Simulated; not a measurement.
# Ti2Pr2Ge2, r2SCAN: a self-consistent calculation at fixed positions

Program: an electronic-structure code (development build), plane waves with its own PAW datasets. The cell matches entry 1526895 of the Crystallography Open Database, at 1.045 times its volume per atom.

## Input

Lengths are in Å, energies in eV and positions fractional. Keys for the starting density, mixing and convergence are left out.

```yaml
crystal:
  lattice:
    - [4.177505, 0.0, 0.0]
    - [0.0, 4.177505, 0.0]
    - [0.0, 0.0, 7.98769]
  atoms:
    - { symbol: Ti, position: [0.75, 0.25, 0.0] }
    - { symbol: Ti, position: [0.25, 0.75, 0.0] }
    - { symbol: Pr, position: [0.25, 0.25, 0.65] }
    - { symbol: Pr, position: [0.75, 0.75, 0.35] }
    - { symbol: Ge, position: [0.25, 0.25, 0.222] }
    - { symbol: Ge, position: [0.75, 0.75, 0.778] }
kpoints:
  mp_grid: { grid: [4, 4, 3], shift: [0.0, 0.0, 0.0] }
magnetization:
  spin_polarized: false
scf:
  occupations: { method: fermi_dirac }
  lower_state_search: standard
hamiltonian:
  pseudopotentials: { kind: paw }
  xc: r2scan
basis:
  ecutwfc: 500
```

## Result

- Free energy: -27513.2856 eV per cell, -4585.5476 eV per atom (its zero depends on the PAW datasets)
- Energy extrapolated to zero smearing: -27512.9205 eV per cell
- Valence electrons: 78
- k-points at the start of the run: 12
- Spin: not polarised

Electrons near each atom are the smooth valence density's integral over a sphere (radii in Å: Ti 1.40, Pr 1.40, Ge 1.40). The spheres may overlap, only waves up to 11 Å⁻¹ are summed, and the values aren't ionic charges.

| Atom | Electrons |
|---|---|
| Ti 1 | 10.77 |
| Ti 2 | 10.77 |
| Pr 3 | 10.40 |
| Pr 4 | 10.40 |
| Ge 5 | 13.17 |
| Ge 6 | 13.17 |

Long-wave Fourier components of the smooth valence density, as its integral over the cell times exp(-iG·r), in electrons:

| h k l | d, Å | Re | Im |
|---|---|---|---|
| 0 0 1 | 7.988 | 13.5 | 0.00 |
| 0 0 2 | 3.994 | -8.33 | 0.00 |
| 0 1 1 | 3.702 | -9.73 | 0.00 |
| 0 1 -1 | 3.702 | 9.73 | 0.00 |
| 1 0 1 | 3.702 | -9.73 | 0.00 |
| 1 0 -1 | 3.702 | 9.73 | 0.00 |
| 1 1 0 | 2.954 | -15.9 | 0.00 |
| 1 -1 0 | 2.954 | 15.9 | 0.00 |
| 0 1 2 | 2.887 | -16.4 | 0.00 |
| 0 1 -2 | 2.887 | 16.4 | 0.00 |
| 1 0 2 | 2.887 | -16.4 | 0.00 |
| 1 0 -2 | 2.887 | 16.4 | 0.00 |
| 1 1 1 | 2.771 | 16.0 | 0.00 |
| 1 1 -1 | 2.771 | 16.0 | 0.00 |

This state isn't known to be the ground state.
